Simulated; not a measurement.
# O2H2Li2, BLYP: a self-consistent calculation at fixed positions

Program: an electronic-structure code (development build), plane waves with its own PAW datasets. The cell is strained, with displaced atoms. It was generated, and needn't be a real material.

## Input

Lengths are in Å, energies in eV and positions fractional. Keys for the starting density, mixing and convergence are left out.

```yaml
crystal:
  lattice:
    - [3.406667, 0.040712, 0.063521]
    - [0.040712, 3.539615, -0.022753]
    - [0.077637, -0.027809, 4.274834]
  atoms:
    - { symbol: O, position: [0.996692, 0.500863, 0.195976] }
    - { symbol: O, position: [0.495381, 0.021184, 0.791932] }
    - { symbol: H, position: [0.993584, 0.506596, 0.414239] }
    - { symbol: H, position: [0.483594, 0.985562, 0.599699] }
    - { symbol: Li, position: [0.008673, 0.999984, 0.018478] }
    - { symbol: Li, position: [0.51325, 0.472527, 0.004767] }
kpoints:
  mp_grid: { grid: [5, 5, 4], shift: [0.0, 0.5, 0.0] }
magnetization:
  spin_polarized: false
scf:
  occupations: { method: fermi_dirac }
  lower_state_search: "off"
hamiltonian:
  pseudopotentials: { kind: paw }
  xc: blyp
basis:
  ecutwfc: 420
```

## Result

- Free energy: -1584.5084 eV per cell, -264.0847 eV per atom (its zero depends on the PAW datasets)
- Energy extrapolated to zero smearing: -1584.5084 eV per cell
- Valence electrons: 20
- k-points at the start of the run: 51
- Spin: not polarised

Electrons near each atom are the smooth valence density's integral over a sphere (radii in Å: O 0.95, H 0.66, Li 1.40). The spheres may overlap, only waves up to 11 Å⁻¹ are summed, and the values aren't ionic charges.

| Atom | Electrons |
|---|---|
| O 1 | 5.93 |
| O 2 | 6.02 |
| H 3 | 1.15 |
| H 4 | 1.49 |
| Li 5 | 3.88 |
| Li 6 | 4.04 |

Long-wave Fourier components of the smooth valence density, as its integral over the cell times exp(-iG·r), in electrons:

| h k l | d, Å | Re | Im |
|---|---|---|---|
| 0 0 1 | 4.272 | 6.58 | -0.12 |
| 0 1 0 | 3.539 | 0.00 | -0.93 |
| 1 0 0 | 3.404 | -0.01 | -0.02 |
| 0 1 -1 | 2.744 | -0.86 | -9.19 |
| 1 0 1 | 2.712 | 0.52 | -8.88 |
| 0 1 1 | 2.707 | 0.29 | 8.13 |
| 1 0 -1 | 2.616 | 0.04 | 8.73 |
| 1 1 0 | 2.483 | -5.28 | 0.33 |
| 1 -1 0 | 2.425 | -5.13 | -1.28 |
| 1 1 1 | 2.163 | 1.39 | -0.17 |
| 1 -1 1 | 2.142 | 2.14 | -0.94 |
| 0 0 2 | 2.136 | -2.20 | -0.92 |
| 1 1 -1 | 2.131 | 2.11 | 0.50 |
| 1 -1 -1 | 2.077 | 1.33 | -0.30 |

This state isn't known to be the ground state.
